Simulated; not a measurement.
# DyRu3B2, r2SCAN: a self-consistent calculation at fixed positions

Program: an electronic-structure code (development build), plane waves with its own PAW datasets. The cell is strained, with displaced atoms. It was generated, and needn't be a real material.

## Input

Lengths are in Å, energies in eV and positions fractional. Keys for the starting density, mixing and convergence are left out.

```yaml
crystal:
  lattice:
    - [5.538203, -0.177121, 0.034892]
    - [-2.922493, 5.081231, 0.022883]
    - [0.019154, 0.025563, 3.126653]
  atoms:
    - { symbol: Dy, position: [0.018833, 0.02167, 0.06474], spin: 5.0 }
    - { symbol: Ru, position: [0.490387, 0.018137, 0.487862], spin: 2.0 }
    - { symbol: Ru, position: [0.507174, 0.482031, 0.481296], spin: 2.0 }
    - { symbol: Ru, position: [0.005525, 0.533898, 0.465054], spin: 2.0 }
    - { symbol: B, position: [0.329338, 0.665152, 0.037331], spin: 0.0 }
    - { symbol: B, position: [0.652258, 0.331643, 0.996656], spin: 0.0 }
kpoints:
  mp_grid: { grid: [4, 4, 6], shift: [0.0, 0.5, 0.0] }
magnetization:
  spin_polarized: true
scf:
  occupations: { method: fermi_dirac }
hamiltonian:
  pseudopotentials: { kind: paw }
  xc: r2scan
basis:
  ecutwfc: 500
```

## Result

- Free energy: -28605.2636 eV per cell, -4767.5439 eV per atom (its zero depends on the PAW datasets)
- Energy extrapolated to zero smearing: -28605.1936 eV per cell
- Valence electrons: 74
- k-points at the start of the run: 48
- Spin: collinear
- Total spin moment of the cell: about 4.8 μB

Electrons near each atom are the smooth valence density's integral over a sphere (radii in Å: Dy 1.40, Ru 1.40, B 1.15). The spheres may overlap, only waves up to 11 Å⁻¹ are summed, and the values aren't ionic charges. The spin moments are the program's own, from other spheres that don't overlap.

| Atom | Electrons | Spin moment, μB |
|---|---|---|
| Dy 1 | 17.78 | 4.91 |
| Ru 2 | 15.32 | -0.07 |
| Ru 3 | 15.40 | -0.05 |
| Ru 4 | 15.41 | -0.09 |
| B 5 | 2.88 | 0.00 |
| B 6 | 3.09 | 0.00 |

Long-wave Fourier components of the smooth valence density, as the integral over the cell of the density times exp(-iG·r), in electrons:

| h k l | d, Å | Re | Im |
|---|---|---|---|
| 0 1 0 | 4.985 | 1.08 | -2.48 |
| 1 -1 0 | 4.970 | 1.28 | -6.54 |
| 1 0 0 | 4.712 | 0.75 | -2.70 |
| 0 0 1 | 3.126 | -15.0 | -9.64 |
| 1 -2 0 | 2.931 | 5.19 | 5.42 |
| 1 1 0 | 2.772 | 4.92 | 0.51 |
| 2 -1 0 | 2.765 | 4.96 | 1.71 |
| 0 1 1 | 2.669 | 17.3 | -3.46 |
| 1 -1 1 | 2.650 | 17.3 | 1.53 |
| 1 -1 -1 | 2.642 | 17.8 | 7.26 |
| 0 1 -1 | 2.628 | 17.4 | 0.86 |
| 1 0 1 | 2.628 | 16.8 | -5.35 |
| 1 0 -1 | 2.582 | 18.3 | 3.67 |
| 0 2 0 | 2.492 | 32.0 | -6.19 |

This state isn't known to be the ground state. An open f shell has many self-consistent states, and a run often ends in a higher one.
